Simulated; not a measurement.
# Se16Hg4Sn4Ag8, PBE: a self-consistent calculation at fixed positions

Program: an electronic-structure code (development build), plane waves with its own PAW datasets. The cell is disordered. It was generated, and needn't be a real material.

## Input

Lengths are in Å, energies in eV and positions fractional. Keys for the starting density, mixing and convergence are left out.

```yaml
crystal:
  lattice:
    - [11.267316, 0.296511, 0.904498]
    - [-0.576124, 8.804317, -1.798252]
    - [-0.459572, -0.42594, 8.799372]
  atoms:
    - { symbol: Se, position: [0.881671, 0.724663, 0.195264] }
    - { symbol: Se, position: [0.274342, 0.963575, 0.850416] }
    - { symbol: Se, position: [0.494236, 0.880823, 0.96147] }
    - { symbol: Se, position: [0.536047, 0.205746, 0.995495] }
    - { symbol: Hg, position: [0.431657, 0.135244, 0.285422] }
    - { symbol: Hg, position: [0.769314, 0.685273, 0.494422] }
    - { symbol: Hg, position: [0.023915, 0.151077, 0.855893] }
    - { symbol: Hg, position: [0.236085, 0.333558, 0.459188] }
    - { symbol: Se, position: [0.844029, 0.033276, 0.371083] }
    - { symbol: Se, position: [0.994314, 0.264937, 0.570324] }
    - { symbol: Se, position: [0.637577, 0.537826, 0.722258] }
    - { symbol: Se, position: [0.825292, 0.356985, 0.373518] }
    - { symbol: Se, position: [0.795889, 0.015763, 0.694616] }
    - { symbol: Se, position: [0.801192, 0.163607, 0.059139] }
    - { symbol: Se, position: [0.445518, 0.494588, 0.972008] }
    - { symbol: Se, position: [0.587223, 0.437684, 0.320961] }
    - { symbol: Sn, position: [0.716776, 0.4679, 0.022939] }
    - { symbol: Sn, position: [0.107093, 0.906043, 0.332161] }
    - { symbol: Sn, position: [0.040419, 0.194878, 0.215615] }
    - { symbol: Sn, position: [0.754138, 0.820898, 0.934322] }
    - { symbol: Ag, position: [0.59509, 0.764845, 0.230382] }
    - { symbol: Ag, position: [0.630897, 0.200615, 0.540475] }
    - { symbol: Ag, position: [0.217309, 0.532619, 0.805895] }
    - { symbol: Ag, position: [0.036217, 0.834679, 0.948047] }
    - { symbol: Ag, position: [0.544132, 0.875662, 0.614138] }
    - { symbol: Ag, position: [0.031307, 0.621401, 0.569087] }
    - { symbol: Ag, position: [0.101605, 0.54125, 0.199336] }
    - { symbol: Ag, position: [0.36552, 0.628492, 0.391122] }
    - { symbol: Se, position: [0.948113, 0.497078, 0.852094] }
    - { symbol: Se, position: [0.252394, 0.281467, 0.016097] }
    - { symbol: Se, position: [0.383251, 0.249306, 0.699173] }
    - { symbol: Se, position: [0.299299, 0.753141, 0.112303] }
kpoints:
  mp_grid: { grid: [2, 2, 2], shift: [0.0, 0.5, 0.0] }
magnetization:
  spin_polarized: false
scf:
  occupations: { method: fermi_dirac }
  lower_state_search: "off"
hamiltonian:
  pseudopotentials: { kind: paw }
  xc: pbe
basis:
  ecutwfc: 420
```

## Result

- Free energy: -227570.3922 eV per cell, -7111.5748 eV per atom (its zero depends on the PAW datasets)
- Energy extrapolated to zero smearing: -227570.0524 eV per cell
- Valence electrons: 544
- k-points at the start of the run: 4
- Spin: not polarised

Electrons near each atom are the smooth valence density's integral over a sphere (radii in Å: Se 1.40, Hg 1.40, Sn 1.40, Ag 1.40). The spheres may overlap, only waves up to 11 Å⁻¹ are summed, and the values aren't ionic charges.

| Atom | Electrons |
|---|---|
| Se 1 | 14.81 |
| Se 2 | 14.62 |
| Se 3 | 14.70 |
| Se 4 | 14.69 |
| Hg 5 | 18.44 |
| Hg 6 | 18.45 |
| Hg 7 | 18.45 |
| Hg 8 | 18.47 |
| Se 9 | 14.72 |
| Se 10 | 14.74 |
| Se 11 | 14.75 |
| Se 12 | 14.71 |
| Se 13 | 14.70 |
| Se 14 | 14.79 |
| Se 15 | 14.65 |
| Se 16 | 14.72 |
| Sn 17 | 12.02 |
| Sn 18 | 11.99 |
| Sn 19 | 12.09 |
| Sn 20 | 12.01 |
| Ag 21 | 17.81 |
| Ag 22 | 17.80 |
| Ag 23 | 17.79 |
| Ag 24 | 17.81 |
| Ag 25 | 17.78 |
| Ag 26 | 17.77 |
| Ag 27 | 17.82 |
| Ag 28 | 17.78 |
| Se 29 | 14.74 |
| Se 30 | 14.68 |
| Se 31 | 14.64 |
| Se 32 | 14.73 |

Long-wave Fourier components of the smooth valence density, as its integral over the cell times exp(-iG·r), in electrons:

| h k l | d, Å | Re | Im |
|---|---|---|---|
| 1 0 0 | 11.290 | 2.51 | 16.0 |
| 0 1 0 | 8.724 | -24.1 | -9.96 |
| 0 0 1 | 8.556 | 16.1 | -14.4 |
| 1 -1 0 | 7.073 | 7.54 | 22.1 |
| 0 1 -1 | 7.016 | 4.21 | 6.64 |
| 1 0 1 | 6.865 | 3.23 | -24.8 |
| 1 0 -1 | 6.774 | -5.79 | -35.9 |
| 1 1 0 | 6.745 | -19.2 | 18.7 |
| 1 -1 1 | 6.100 | -3.11 | -15.8 |
| 1 1 -1 | 5.828 | 23.0 | 13.6 |
| 2 0 0 | 5.645 | 15.7 | -4.33 |
| 0 1 1 | 5.481 | 28.2 | 25.6 |
| 1 -1 -1 | 4.974 | 9.09 | -17.5 |
| 1 1 1 | 4.889 | 15.2 | -28.4 |

This state isn't known to be the ground state.
